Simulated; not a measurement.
# Bi2Re2Sr2, PBE with spin-orbit coupling: a self-consistent calculation at fixed positions

Program: an electronic-structure code (development build), plane waves with its own PAW datasets. The cell is a known structure type with other elements put in, then strained and with its atoms displaced. It was generated, and needn't be a real material.

## Input

Lengths are in Å, energies in eV and positions fractional. Keys for the starting density, mixing and convergence are left out.

```yaml
crystal:
  lattice:
    - [4.232685, 0.061758, 0.032623]
    - [0.061758, 4.277865, 0.056]
    - [0.054174, 0.092994, 7.020829]
  atoms:
    - { symbol: Bi, position: [0.945661, 0.457188, 0.178576] }
    - { symbol: Bi, position: [0.500059, 0.031655, 0.81612] }
    - { symbol: Re, position: [0.081413, 0.99522, 0.046256] }
    - { symbol: Re, position: [0.43095, 0.484607, 0.029346] }
    - { symbol: Sr, position: [0.97226, 0.489845, 0.653961] }
    - { symbol: Sr, position: [0.442843, 0.016112, 0.347853] }
kpoints:
  mp_grid: { grid: [4, 4, 3], shift: [0.5, 0.5, 0.0] }
magnetization:
  noncollinear: true
  spin_orbit: true
scf:
  occupations: { method: fermi_dirac }
hamiltonian:
  pseudopotentials: { kind: paw_fr }
  xc: pbe
basis:
  ecutwfc: 420
```

## Result

- Free energy: -53746.1114 eV per cell, -8957.6852 eV per atom (its zero depends on the PAW datasets)
- Energy extrapolated to zero smearing: -53746.0471 eV per cell
- Valence electrons: 80
- k-points at the start of the run: 24
- Spin: spinor wavefunctions, with every site's spin moment under 0.01 μB

Electrons near each atom are the smooth valence density's integral over a sphere (radii in Å: Bi 1.40, Re 1.40, Sr 1.40). The spheres may overlap, only waves up to 11 Å⁻¹ are summed, and the values aren't ionic charges.

| Atom | Electrons |
|---|---|
| Bi 1 | 14.07 |
| Bi 2 | 13.52 |
| Re 3 | 14.60 |
| Re 4 | 14.54 |
| Sr 5 | 8.21 |
| Sr 6 | 8.43 |

Long-wave Fourier components of the smooth valence density, as its integral over the cell times exp(-iG·r), in electrons:

| h k l | d, Å | Re | Im |
|---|---|---|---|
| 0 0 1 | 7.018 | 27.4 | -6.08 |
| 0 1 0 | 4.275 | 0.31 | -6.83 |
| 1 0 0 | 4.231 | -0.79 | -7.66 |
| 0 1 1 | 3.694 | -1.37 | 4.49 |
| 1 0 1 | 3.647 | -2.41 | -15.5 |
| 0 1 -1 | 3.610 | 0.33 | -8.32 |
| 1 0 -1 | 3.600 | 1.21 | 1.69 |
| 0 0 2 | 3.509 | 0.97 | -9.08 |
| 1 1 0 | 3.051 | -8.89 | -5.01 |
| 1 -1 0 | 2.965 | -9.33 | -6.19 |
| 1 1 1 | 2.829 | 6.91 | -4.07 |
| 1 1 -1 | 2.769 | 17.6 | 4.66 |
| 0 1 2 | 2.748 | -1.50 | 18.6 |
| 1 -1 -1 | 2.739 | 12.7 | 2.72 |

This state isn't known to be the ground state.
